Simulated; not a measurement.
# O4IPrBi2, LDA: a self-consistent calculation at fixed positions

Program: an electronic-structure code (development build), plane waves with its own PAW datasets. The cell is strained, with displaced atoms. It was generated, and needn't be a real material.

## Input

Lengths are in Å, energies in eV and positions fractional. Keys for the starting density, mixing and convergence are left out.

```yaml
crystal:
  lattice:
    - [3.987096, 0.033602, -0.002891]
    - [0.033602, 3.958412, 0.060372]
    - [-0.007006, 0.146313, 9.419979]
  atoms:
    - { symbol: O, position: [0.562344, 0.969429, 0.853453] }
    - { symbol: O, position: [0.022701, 0.507466, 0.853655] }
    - { symbol: O, position: [0.551187, 0.063891, 0.142941] }
    - { symbol: O, position: [0.045238, 0.469355, 0.159716] }
    - { symbol: I, position: [0.0092, 0.03056, 0.512977] }
    - { symbol: Pr, position: [0.004777, 0.077865, 0.016061] }
    - { symbol: Bi, position: [0.488735, 0.463465, 0.730784] }
    - { symbol: Bi, position: [0.482699, 0.538123, 0.265553] }
kpoints:
  mp_grid: { grid: [5, 5, 2], shift: [0.0, 0.0, 0.0] }
magnetization:
  spin_polarized: true
  magnetic_field: 11.78
scf:
  occupations: { method: fermi_dirac }
hamiltonian:
  pseudopotentials: { kind: paw }
  xc: lda
basis:
  ecutwfc: 420
```

## Result

- Free energy: -40504.4362 eV per cell, -5063.0545 eV per atom (its zero depends on the PAW datasets)
- Energy extrapolated to zero smearing: -40504.2717 eV per cell
- Valence electrons: 84
- k-points at the start of the run: 26
- Spin: collinear
- Total spin moment of the cell: about 1.8 μB

Electrons near each atom are the smooth valence density's integral over a sphere (radii in Å: O 0.95, I 1.40, Pr 1.40, Bi 1.40). The spheres may overlap, only waves up to 11 Å⁻¹ are summed, and the values aren't ionic charges. The spin moments are the program's own, from other spheres that don't overlap.

| Atom | Electrons | Spin moment, μB |
|---|---|---|
| O 1 | 5.58 | -0.01 |
| O 2 | 5.62 | -0.02 |
| O 3 | 5.68 | -0.01 |
| O 4 | 5.75 | -0.01 |
| I 5 | 15.12 | 0.00 |
| Pr 6 | 10.69 | 1.61 |
| Bi 7 | 12.70 | 0.00 |
| Bi 8 | 12.81 | 0.01 |

Long-wave Fourier components of the smooth valence density, as the integral over the cell of the density times exp(-iG·r), in electrons:

| h k l | d, Å | Re | Im |
|---|---|---|---|
| 0 0 1 | 9.417 | 6.62 | -0.05 |
| 0 0 2 | 4.708 | -5.92 | -4.13 |
| 1 0 0 | 3.987 | 0.75 | -1.28 |
| 0 1 0 | 3.957 | -0.67 | -7.65 |
| 0 1 1 | 3.688 | -2.06 | -1.31 |
| 1 0 -1 | 3.674 | -1.42 | 1.42 |
| 1 0 1 | 3.669 | -3.81 | 1.72 |
| 0 1 -1 | 3.608 | -3.78 | -2.85 |
| 0 0 3 | 3.139 | -16.5 | 1.77 |
| 0 1 2 | 3.076 | 26.0 | -6.69 |
| 1 0 -2 | 3.045 | 31.1 | 2.37 |
| 1 0 2 | 3.040 | 29.3 | -1.42 |
| 0 1 -2 | 2.984 | 35.5 | -1.77 |
| 1 1 0 | 2.832 | 12.1 | 1.16 |

This state isn't known to be the ground state. An open f shell has many self-consistent states, and a run often ends in a higher one.
